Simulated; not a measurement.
# Se, r2SCAN: a self-consistent calculation at fixed positions

Program: an electronic-structure code (development build), plane waves with its own PAW datasets. The system is an isolated atom, molecule or cluster in a periodic box.

## Input

Lengths are in Å, energies in eV and positions fractional. Keys for the starting density, mixing and convergence are left out.

```yaml
crystal:
  lattice:
    - [8.760443, 0.0, 0.0]
    - [0.0, 8.663495, 0.0]
    - [0.0, 0.0, 10.035023]
  atoms:
    - { symbol: Se, position: [0.003363, 0.799633, 0.598215] }
kpoints:
  mp_grid: { grid: [1, 1, 1], shift: [0.0, 0.0, 0.0] }
magnetization:
  spin_polarized: false
scf:
  occupations: { method: fermi_dirac }
  lower_state_search: "off"
hamiltonian:
  pseudopotentials: { kind: paw }
  xc: r2scan
basis:
  ecutwfc: 500
```

## Result

- Free energy: -5474.6268 eV per cell, -5474.6268 eV per atom (its zero depends on the PAW datasets)
- Energy extrapolated to zero smearing: -5474.4359 eV per cell
- Valence electrons: 16
- k-points at the start of the run: 1
- Spin: not polarised

Electrons near each atom are the smooth valence density's integral over a sphere (radii in Å: Se 1.40). The spheres may overlap, only waves up to 11 Å⁻¹ are summed, and the values aren't ionic charges.

| Atom | Electrons |
|---|---|
| Se 1 | 14.47 |

Long-wave Fourier components of the smooth valence density, as its integral over the cell times exp(-iG·r), in electrons:

| h k l | d, Å | Re | Im |
|---|---|---|---|
| 0 0 1 | 10.035 | -12.5 | 8.87 |
| 1 0 0 | 8.760 | 15.1 | -0.32 |
| 0 1 0 | 8.664 | 4.63 | 14.4 |
| 1 0 1 | 6.599 | -11.7 | 8.65 |
| 1 0 -1 | 6.599 | -12.0 | -8.14 |
| 0 1 1 | 6.558 | -11.6 | -8.68 |
| 0 1 -1 | 6.558 | 4.36 | -13.8 |
| 1 1 0 | 6.160 | 4.68 | 13.5 |
| 1 -1 0 | 6.160 | 4.11 | -13.7 |
| 1 1 1 | 5.250 | -11.2 | -8.02 |
| 1 1 -1 | 5.250 | 3.86 | -13.2 |
| 1 -1 1 | 5.250 | 4.42 | 13.1 |
| 1 -1 -1 | 5.250 | -10.9 | 8.48 |
| 0 0 2 | 5.018 | 4.49 | -12.8 |

This state isn't known to be the ground state.
